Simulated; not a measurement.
# Ta6Sb2, r2SCAN: a self-consistent calculation at fixed positions

Program: an electronic-structure code (development build), plane waves with its own PAW datasets. The cell is disordered. It was generated, and needn't be a real material.

## Input

Lengths are in Å, energies in eV and positions fractional. Keys for the starting density, mixing and convergence are left out.

```yaml
crystal:
  lattice:
    - [5.72262, -0.792378, 0.239666]
    - [0.584244, 5.202409, -0.188921]
    - [-0.559617, -0.068643, 5.182311]
  atoms:
    - { symbol: Ta, position: [0.877952, 0.042383, 0.805737] }
    - { symbol: Ta, position: [0.054232, 0.547292, 0.916758] }
    - { symbol: Ta, position: [0.975976, 0.186403, 0.319689] }
    - { symbol: Ta, position: [0.3968, 0.14038, 0.895528] }
    - { symbol: Ta, position: [0.752318, 0.638293, 0.44668] }
    - { symbol: Ta, position: [0.576387, 0.648071, 0.936714] }
    - { symbol: Sb, position: [0.331167, 0.464608, 0.523314] }
    - { symbol: Sb, position: [0.300487, 0.847477, 0.273341] }
kpoints:
  mp_grid: { grid: [3, 4, 4], shift: [0.0, 0.5, 0.0] }
magnetization:
  spin_polarized: false
scf:
  occupations: { method: fermi_dirac }
  lower_state_search: "off"
hamiltonian:
  pseudopotentials: { kind: paw }
  xc: r2scan
basis:
  ecutwfc: 500
```

## Result

- Free energy: -72655.9753 eV per cell, -9081.9969 eV per atom (its zero depends on the PAW datasets)
- Energy extrapolated to zero smearing: -72655.8604 eV per cell
- Valence electrons: 108
- k-points at the start of the run: 24
- Spin: not polarised

Electrons near each atom are the smooth valence density's integral over a sphere (radii in Å: Ta 1.40, Sb 1.40). The spheres may overlap, only waves up to 11 Å⁻¹ are summed, and the values aren't ionic charges.

| Atom | Electrons |
|---|---|
| Ta 1 | 11.35 |
| Ta 2 | 11.38 |
| Ta 3 | 11.38 |
| Ta 4 | 11.29 |
| Ta 5 | 11.32 |
| Ta 6 | 11.58 |
| Sb 7 | 13.78 |
| Sb 8 | 13.71 |

Long-wave Fourier components of the smooth valence density, as its integral over the cell times exp(-iG·r), in electrons:

| h k l | d, Å | Re | Im |
|---|---|---|---|
| 1 0 0 | 5.768 | 0.31 | -8.55 |
| 0 1 0 | 5.226 | -7.09 | 6.36 |
| 0 0 1 | 5.192 | 1.95 | 1.93 |
| 1 0 -1 | 3.990 | 5.96 | 3.65 |
| 1 -1 0 | 3.934 | 8.74 | 10.5 |
| 1 1 0 | 3.814 | 1.02 | -8.19 |
| 0 1 -1 | 3.805 | 2.34 | 4.57 |
| 1 0 1 | 3.740 | -8.41 | -1.04 |
| 0 1 1 | 3.573 | 13.9 | -2.94 |
| 1 1 -1 | 3.213 | 12.3 | 6.11 |
| 1 -1 1 | 3.140 | -11.5 | 3.30 |
| 1 -1 -1 | 3.131 | -7.87 | -13.8 |
| 1 1 1 | 2.951 | -24.4 | -8.39 |
| 2 0 0 | 2.884 | -1.29 | 17.5 |

This state isn't known to be the ground state.
